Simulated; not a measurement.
# Ca2Rb4Ga2O8, a composed functional: a self-consistent calculation at fixed positions

Program: an electronic-structure code (development build), plane waves with its own PAW datasets. The cell is a known structure type with other elements put in, at an estimated volume. It was generated, and needn't be a real material.

## Input

Lengths are in Å, energies in eV and positions fractional. Keys for the starting density, mixing and convergence are left out.

```yaml
crystal:
  lattice:
    - [5.785718, 0.0, 0.0]
    - [2.892859, -5.838699, 0.0]
    - [0.0, 0.0, -7.966679]
  atoms:
    - { symbol: Ca, position: [0.7056, 0.5888, 0.9726] }
    - { symbol: Ca, position: [0.2944, 0.4112, 0.4726] }
    - { symbol: Rb, position: [0.1061, 0.7878, 0.20742] }
    - { symbol: Rb, position: [0.8939, 0.2122, 0.70742] }
    - { symbol: Rb, position: [0.43594, 0.12812, 0.05767] }
    - { symbol: Rb, position: [0.56406, 0.87188, 0.55767] }
    - { symbol: Ga, position: [0.1931, 0.6138, 0.7609] }
    - { symbol: Ga, position: [0.8069, 0.3862, 0.2609] }
    - { symbol: O, position: [0.1344, 0.7312, 0.5803] }
    - { symbol: O, position: [0.8656, 0.2688, 0.0803] }
    - { symbol: O, position: [0.3281, 0.3438, 0.7289] }
    - { symbol: O, position: [0.6719, 0.6562, 0.2289] }
    - { symbol: O, position: [0.3799, 0.6866, 0.8606] }
    - { symbol: O, position: [0.6201, 0.3134, 0.3606] }
    - { symbol: O, position: [0.9335, 0.6866, 0.8606] }
    - { symbol: O, position: [0.0665, 0.3134, 0.3606] }
kpoints:
  mp_grid: { grid: [4, 3, 3], shift: [0.0, 0.0, 0.5] }
magnetization:
  spin_polarized: false
scf:
  occupations: { method: fermi_dirac }
  lower_state_search: "off"
hamiltonian:
  pseudopotentials: { kind: paw }
  xc: { exchange: { slater: 0.29, rpbe: 0.71 }, correlation: lyp }
basis:
  ecutwfc: 420
```

## Result

- Free energy: -28543.6462 eV per cell, -1783.9779 eV per atom (its zero depends on the PAW datasets)
- Energy extrapolated to zero smearing: -28543.4197 eV per cell
- Valence electrons: 130
- k-points at the start of the run: 14
- Spin: not polarised

Electrons near each atom are the smooth valence density's integral over a sphere (radii in Å: Ca 1.40, Rb 1.40, Ga 1.40, O 0.95). The spheres may overlap, only waves up to 11 Å⁻¹ are summed, and the values aren't ionic charges.

| Atom | Electrons |
|---|---|
| Ca 1 | 9.71 |
| Ca 2 | 9.71 |
| Rb 3 | 7.48 |
| Rb 4 | 7.48 |
| Rb 5 | 7.47 |
| Rb 6 | 7.47 |
| Ga 7 | 17.08 |
| Ga 8 | 17.08 |
| O 9 | 5.87 |
| O 10 | 5.87 |
| O 11 | 5.86 |
| O 12 | 5.86 |
| O 13 | 5.91 |
| O 14 | 5.91 |
| O 15 | 5.91 |
| O 16 | 5.91 |

Long-wave Fourier components of the smooth valence density, as its integral over the cell times exp(-iG·r), in electrons:

| h k l | d, Å | Re | Im |
|---|---|---|---|
| 0 1 0 | 5.839 | -34.8 | 0.00 |
| 1 0 0 | 5.184 | 5.87 | 0.00 |
| 1 1 0 | 5.184 | 5.87 | 0.00 |
| 0 1 1 | 4.709 | -18.8 | 8.35 |
| 0 1 -1 | 4.709 | 18.8 | 8.35 |
| 1 0 1 | 4.345 | 24.2 | 12.7 |
| 1 0 -1 | 4.345 | -24.2 | 12.7 |
| 1 1 1 | 4.345 | -24.2 | -12.7 |
| 1 1 -1 | 4.345 | 24.2 | -12.7 |
| 0 0 2 | 3.983 | -16.5 | 3.58 |
| 0 1 2 | 3.291 | 13.1 | -15.9 |
| 0 1 -2 | 3.291 | 13.1 | 15.9 |
| 1 -1 0 | 3.230 | -15.7 | 0.00 |
| 1 2 0 | 3.230 | -15.7 | 0.00 |

This state isn't known to be the ground state.
